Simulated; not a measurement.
# K2NaCrF6, a composed functional: a self-consistent calculation at fixed positions

Program: an electronic-structure code (development build), plane waves with its own PAW datasets. The cell is a known structure type with other elements put in, at an estimated volume. It was generated, and needn't be a real material.

## Input

Lengths are in Å, energies in eV and positions fractional. Keys for the starting density, mixing and convergence are left out.

```yaml
crystal:
  lattice:
    - [0.0, 4.175505, 4.175505]
    - [4.175505, 0.0, 4.175505]
    - [4.175505, 4.175505, 0.0]
  atoms:
    - { symbol: K, position: [0.25, 0.25, 0.25] }
    - { symbol: K, position: [0.75, 0.75, 0.75] }
    - { symbol: Na, position: [0.5, 0.5, 0.5] }
    - { symbol: Cr, position: [0.0, 0.0, 0.0] }
    - { symbol: F, position: [0.77, 0.23, 0.23] }
    - { symbol: F, position: [0.23, 0.77, 0.23] }
    - { symbol: F, position: [0.23, 0.77, 0.77] }
    - { symbol: F, position: [0.77, 0.23, 0.77] }
    - { symbol: F, position: [0.23, 0.23, 0.77] }
    - { symbol: F, position: [0.77, 0.77, 0.23] }
kpoints:
  mp_grid: { grid: [2, 2, 2], shift: [0, 0, 0] }
magnetization:
  spin_polarized: false
scf:
  occupations: { method: cold, width: 0.0208 }
hamiltonian:
  pseudopotentials: { kind: paw }
  xc: { preset: r2scan0, exx: 0.084 }
basis:
  ecutwfc: 500
```

## Result

The hybrid ran on the mesh above. Its free energy and density were then corrected to a 4×4×4 mesh, by adding the change that an r2SCAN run showed between the two meshes.

- Free energy: -12823.3666 eV per cell, -1282.3367 eV per atom (its zero depends on the PAW datasets)
- Valence electrons: 83
- k-points at the start of the run: 3
- Spin: not polarised

Electrons near each atom are the smooth valence density's integral over a sphere (radii in Å: K 1.40, Na 1.40, Cr 1.40, F 0.96). The spheres may overlap, only waves up to 11 Å⁻¹ are summed, and the values aren't ionic charges.

| Atom | Electrons |
|---|---|
| K 1 | 7.80 |
| K 2 | 7.80 |
| Na 3 | 8.48 |
| Cr 4 | 14.24 |
| F 5 | 6.76 |
| F 6 | 6.76 |
| F 7 | 6.76 |
| F 8 | 6.76 |
| F 9 | 6.76 |
| F 10 | 6.76 |

Long-wave Fourier components of the smooth valence density, as its integral over the cell times exp(-iG·r), in electrons:

| h k l | d, Å | Re | Im |
|---|---|---|---|
| 0 0 1 | 4.822 | 8.59 | 0.00 |
| 0 1 0 | 4.822 | 8.59 | 0.00 |
| 1 0 0 | 4.822 | 8.59 | 0.00 |
| 1 1 1 | 4.822 | 8.59 | 0.00 |
| 0 1 1 | 4.176 | 18.5 | 0.00 |
| 1 0 1 | 4.176 | 18.5 | 0.00 |
| 1 1 0 | 4.176 | 18.5 | 0.00 |
| 0 1 -1 | 2.953 | 15.4 | 0.00 |
| 1 0 -1 | 2.953 | 15.4 | 0.00 |
| 1 1 2 | 2.953 | 15.4 | 0.00 |
| 1 2 1 | 2.953 | 15.4 | 0.00 |
| 1 -1 0 | 2.953 | 15.4 | 0.00 |
| 2 1 1 | 2.953 | 15.4 | 0.00 |
| 0 1 2 | 2.518 | 0.81 | 0.00 |

This state isn't known to be the ground state.
